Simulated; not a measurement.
# Pt4Mo2, PBE: a self-consistent calculation at fixed positions

Program: an electronic-structure code (development build), plane waves with its own PAW datasets. The cell is strained, with displaced atoms. It was generated, and needn't be a real material.

## Input

Lengths are in Å, energies in eV and positions fractional. Keys for the starting density, mixing and convergence are left out.

```yaml
crystal:
  lattice:
    - [2.82984, 0.046614, 3.928691]
    - [1.472231, -4.11663, -2.053685]
    - [1.318644, 3.967637, -1.847647]
  atoms:
    - { symbol: Pt, position: [0.502332, 0.145369, 0.83669] }
    - { symbol: Pt, position: [0.986159, 0.630076, 0.340569] }
    - { symbol: Pt, position: [0.975625, 0.328368, 0.629924] }
    - { symbol: Pt, position: [0.494619, 0.832616, 0.127706] }
    - { symbol: Mo, position: [0.001312, 0.007069, 0.01215] }
    - { symbol: Mo, position: [0.492576, 0.489823, 0.491169] }
kpoints:
  mp_grid: { grid: [4, 5, 5], shift: [0.0, 0.5, 0.5] }
magnetization:
  spin_polarized: false
scf:
  occupations: { method: fermi_dirac }
  lower_state_search: "off"
hamiltonian:
  pseudopotentials: { kind: paw }
  xc: pbe
basis:
  ecutwfc: 420
```

## Result

- Free energy: -60004.7213 eV per cell, -10000.7869 eV per atom (its zero depends on the PAW datasets)
- Energy extrapolated to zero smearing: -60004.6634 eV per cell
- Valence electrons: 100
- k-points at the start of the run: 51
- Spin: not polarised

Electrons near each atom are the smooth valence density's integral over a sphere (radii in Å: Pt 1.40, Mo 1.40). The spheres may overlap, only waves up to 11 Å⁻¹ are summed, and the values aren't ionic charges.

| Atom | Electrons |
|---|---|
| Pt 1 | 17.33 |
| Pt 2 | 17.36 |
| Pt 3 | 17.39 |
| Pt 4 | 17.34 |
| Mo 5 | 12.89 |
| Mo 6 | 12.89 |

Long-wave Fourier components of the smooth valence density, as its integral over the cell times exp(-iG·r), in electrons:

| h k l | d, Å | Re | Im |
|---|---|---|---|
| 1 0 0 | 4.587 | -0.20 | 2.56 |
| 0 1 0 | 4.061 | -0.66 | -2.11 |
| 0 1 -1 | 4.036 | 3.56 | 0.48 |
| 0 0 1 | 3.859 | -0.15 | -0.98 |
| 1 -1 0 | 3.592 | -11.5 | 1.20 |
| 1 0 -1 | 3.452 | -11.1 | 1.61 |
| 1 1 -1 | 3.032 | 0.73 | -1.58 |
| 1 -1 1 | 3.029 | 1.04 | -0.72 |
| 1 1 0 | 2.684 | -7.30 | -3.11 |
| 1 0 1 | 2.622 | -10.5 | -3.90 |
| 0 2 -1 | 2.378 | -0.58 | 1.71 |
| 1 -1 -1 | 2.355 | 0.14 | 2.19 |
| 2 -1 0 | 2.298 | -0.61 | -1.58 |
| 2 0 0 | 2.294 | 41.8 | 4.46 |

This state isn't known to be the ground state.
